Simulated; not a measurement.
# Cu2Cl6Rb2, r2SCAN +U: a self-consistent calculation at fixed positions

Program: an electronic-structure code (development build), plane waves with its own PAW datasets. The cell is a known structure type with other elements put in, at an estimated volume. It was generated, and needn't be a real material.

## Input

Lengths are in Å, energies in eV and positions fractional. Keys for the starting density, mixing and convergence are left out.

```yaml
crystal:
  lattice:
    - [5.01373052, 0.0, 0.0]
    - [0.0, 5.01373052, 0.0]
    - [0.0, 0.0, 10.02746103]
  atoms:
    - { symbol: Cu, position: [0.0, 0.0, 0.0], spin: 1.0 }
    - { symbol: Cu, position: [0.0, 0.0, 0.5], spin: -1.0 }
    - { symbol: Cl, position: [0.5, 0.0, 0.0] }
    - { symbol: Cl, position: [0.5, 0.0, 0.5] }
    - { symbol: Cl, position: [0.0, 0.5, 0.0] }
    - { symbol: Cl, position: [0.0, 0.5, 0.5] }
    - { symbol: Cl, position: [0.0, 0.0, 0.25] }
    - { symbol: Cl, position: [0.0, 0.0, 0.75] }
    - { symbol: Rb, position: [0.5, 0.5, 0.25] }
    - { symbol: Rb, position: [0.5, 0.5, 0.75] }
kpoints:
  mp_grid: { grid: [4, 4, 2], shift: [0.0, 0.0, 0.5] }
magnetization:
  spin_polarized: true
scf:
  occupations: { method: gaussian, width: 0.0335 }
  lower_state_search: "off"
hamiltonian:
  pseudopotentials: { kind: paw }
  xc: r2scan
  hubbard:
    projectors: all-electron-ortho-atomic
    sites: [{ species: Cu, l: d, u_eff: 6.35 }]
basis:
  ecutwfc: 500
```

## Result

- Free energy: -26330.5716 eV per cell, -2633.0572 eV per atom (its zero depends on the PAW datasets)
- Energy extrapolated to zero smearing: -26330.5703 eV per cell
- Valence electrons: 98
- k-points at the start of the run: 6
- Spin: collinear
- Total spin moment of the cell: about -0.9 μB

Electrons near each atom are the smooth valence density's integral over a sphere (radii in Å: Cu 1.40, Cl 1.28, Rb 1.40). The spheres may overlap, only waves up to 11 Å⁻¹ are summed, and the values aren't ionic charges. The spin moments are the program's own, from other spheres that don't overlap.

| Atom | Electrons | Spin moment, μB |
|---|---|---|
| Cu 1 | 18.24 | -0.17 |
| Cu 2 | 18.24 | -0.16 |
| Cl 3 | 6.18 | -0.08 |
| Cl 4 | 6.18 | -0.08 |
| Cl 5 | 6.18 | -0.08 |
| Cl 6 | 6.18 | -0.08 |
| Cl 7 | 6.17 | -0.08 |
| Cl 8 | 6.17 | -0.08 |
| Rb 9 | 7.42 | 0.00 |
| Rb 10 | 7.42 | 0.00 |

Long-wave Fourier components of the smooth valence density, as the integral over the cell of the density times exp(-iG·r), in electrons:

| h k l | d, Å | Re | Im |
|---|---|---|---|
| 0 1 0 | 5.014 | 31.9 | 0.00 |
| 1 0 0 | 5.014 | 31.9 | 0.00 |
| 0 0 2 | 5.014 | 31.9 | 0.00 |
| 1 1 0 | 3.545 | 32.2 | 0.00 |
| 1 -1 0 | 3.545 | 32.2 | 0.00 |
| 0 1 2 | 3.545 | 32.3 | 0.00 |
| 0 1 -2 | 3.545 | 32.3 | 0.00 |
| 1 0 2 | 3.545 | 32.3 | 0.00 |
| 1 0 -2 | 3.545 | 32.3 | 0.00 |
| 1 1 2 | 2.895 | 0.77 | 0.00 |
| 1 1 -2 | 2.895 | 0.77 | 0.00 |
| 1 -1 2 | 2.895 | 0.77 | 0.00 |
| 1 -1 -2 | 2.895 | 0.77 | 0.00 |
| 0 2 0 | 2.507 | 48.2 | 0.00 |

This state isn't known to be the ground state.
